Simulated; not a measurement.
# LiBr, r2SCAN: a self-consistent calculation at fixed positions

Program: an electronic-structure code (development build), plane waves with its own PAW datasets. The cell is a known structure type with other elements put in, at an estimated volume. It was generated, and needn't be a real material.

## Input

Lengths are in Å, energies in eV and positions fractional. Keys for the starting density, mixing and convergence are left out.

```yaml
crystal:
  lattice:
    - [0.0, 2.654702, 2.654702]
    - [2.654702, 0.0, 2.654702]
    - [2.654702, 2.654702, 0.0]
  atoms:
    - { symbol: Li, position: [0.0, 0.0, 0.0] }
    - { symbol: Br, position: [0.5, 0.5, 0.5] }
kpoints:
  mp_grid: { grid: [6, 6, 6], shift: [0.0, 0.0, 0.0] }
magnetization:
  spin_polarized: false
scf:
  occupations: { method: fermi_dirac, width: 0.0166 }
  lower_state_search: "off"
hamiltonian:
  pseudopotentials: { kind: paw }
  xc: r2scan
basis:
  ecutwfc: 500
```

## Result

- Free energy: -3001.4286 eV per cell, -1500.7143 eV per atom (its zero depends on the PAW datasets)
- Energy extrapolated to zero smearing: -3001.4286 eV per cell
- Valence electrons: 10
- k-points at the start of the run: 16
- Spin: not polarised

Electrons near each atom are the smooth valence density's integral over a sphere (radii in Å: Li 1.40, Br 1.40). The spheres may overlap, only waves up to 11 Å⁻¹ are summed, and the values aren't ionic charges.

| Atom | Electrons |
|---|---|
| Li 1 | 2.68 |
| Br 2 | 6.21 |

Long-wave Fourier components of the smooth valence density, as its integral over the cell times exp(-iG·r), in electrons:

| h k l | d, Å | Re | Im |
|---|---|---|---|
| 0 0 1 | 3.065 | -1.19 | 0.00 |
| 0 1 0 | 3.065 | -1.19 | 0.00 |
| 1 0 0 | 3.065 | -1.19 | 0.00 |
| 1 1 1 | 3.065 | -1.19 | 0.00 |
| 0 1 1 | 2.655 | 3.93 | 0.00 |
| 1 0 1 | 2.655 | 3.93 | 0.00 |
| 1 1 0 | 2.655 | 3.93 | 0.00 |
| 0 1 -1 | 1.877 | 1.92 | 0.00 |
| 1 0 -1 | 1.877 | 1.92 | 0.00 |
| 1 1 2 | 1.877 | 1.92 | 0.00 |
| 1 2 1 | 1.877 | 1.92 | 0.00 |
| 1 -1 0 | 1.877 | 1.92 | 0.00 |
| 2 1 1 | 1.877 | 1.92 | 0.00 |
| 0 1 2 | 1.601 | 1.32 | 0.00 |

This state isn't known to be the ground state.
